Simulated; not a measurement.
# Hg2C7N2F2, a composed functional: a self-consistent calculation at fixed positions

Program: an electronic-structure code (development build), plane waves with its own PAW datasets. The cell is a known structure type with other elements put in, at an estimated volume. It was generated, and needn't be a real material.

## Input

Lengths are in Å, energies in eV and positions fractional. Keys for the starting density, mixing and convergence are left out.

```yaml
crystal:
  lattice:
    - [-5.059327, 0.0, 0.0]
    - [0.0, 0.0, 4.802563]
    - [0.0, 7.366684, 2.401281]
  atoms:
    - { symbol: Hg, position: [0.0, 0.11948, 0.75804] }
    - { symbol: Hg, position: [0.0, 0.87752, 0.24196] }
    - { symbol: C, position: [0.5, 0.2883, 0.7654] }
    - { symbol: C, position: [0.5, 0.0537, 0.2346] }
    - { symbol: C, position: [0.2881, 0.6774, 0.6252] }
    - { symbol: C, position: [0.7119, 0.3026, 0.3748] }
    - { symbol: C, position: [0.7119, 0.6774, 0.6252] }
    - { symbol: C, position: [0.2881, 0.3026, 0.3748] }
    - { symbol: "N", position: [0.5, 0.5503, 0.6754] }
    - { symbol: "N", position: [0.5, 0.2257, 0.3246] }
    - { symbol: F, position: [0.746, 0.768, 0.0] }
    - { symbol: F, position: [0.254, 0.768, 0.0] }
    - { symbol: C, position: [0.0, 0.282, 0.0] }
kpoints:
  mp_grid: { grid: [4, 4, 3], shift: [0.5, 0.5, 0.5] }
magnetization:
  spin_polarized: false
scf:
  occupations: { method: fermi_dirac }
  lower_state_search: "off"
hamiltonian:
  pseudopotentials: { kind: paw }
  xc: { exchange: rpw86, correlation: lyp }
basis:
  ecutwfc: 420
```

## Result

- Free energy: -31917.4115 eV per cell, -2455.1855 eV per atom (its zero depends on the PAW datasets)
- Energy extrapolated to zero smearing: -31917.2614 eV per cell
- Valence electrons: 92
- k-points at the start of the run: 12
- Spin: not polarised

Electrons near each atom are the smooth valence density's integral over a sphere (radii in Å: Hg 1.40, C 1.06, N 1.02, F 0.96). The spheres may overlap, only waves up to 11 Å⁻¹ are summed, and the values aren't ionic charges.

| Atom | Electrons |
|---|---|
| Hg 1 | 18.37 |
| Hg 2 | 18.37 |
| C 3 | 4.18 |
| C 4 | 4.18 |
| C 5 | 4.18 |
| C 6 | 4.18 |
| C 7 | 4.18 |
| C 8 | 4.18 |
| N 9 | 6.47 |
| N 10 | 6.47 |
| F 11 | 6.57 |
| F 12 | 6.57 |
| C 13 | 3.08 |

Long-wave Fourier components of the smooth valence density, as its integral over the cell times exp(-iG·r), in electrons:

| h k l | d, Å | Re | Im |
|---|---|---|---|
| 0 0 1 | 7.367 | 5.40 | 0.00 |
| 1 0 0 | 5.059 | 18.2 | 0.00 |
| 0 1 0 | 4.566 | 18.2 | 2.99 |
| 0 1 1 | 4.566 | 18.2 | 2.99 |
| 1 0 1 | 4.170 | 8.60 | 0.00 |
| 1 0 -1 | 4.170 | 8.60 | 0.00 |
| 0 0 2 | 3.683 | -23.3 | 0.00 |
| 0 1 2 | 3.434 | -3.74 | 16.8 |
| 0 1 -1 | 3.434 | -3.74 | 16.8 |
| 1 1 0 | 3.390 | 20.8 | 3.09 |
| 1 1 1 | 3.390 | 20.8 | 3.09 |
| 1 -1 0 | 3.390 | 20.8 | -3.09 |
| 1 -1 -1 | 3.390 | 20.8 | -3.09 |
| 1 0 2 | 2.978 | -14.5 | 0.00 |

This state isn't known to be the ground state.
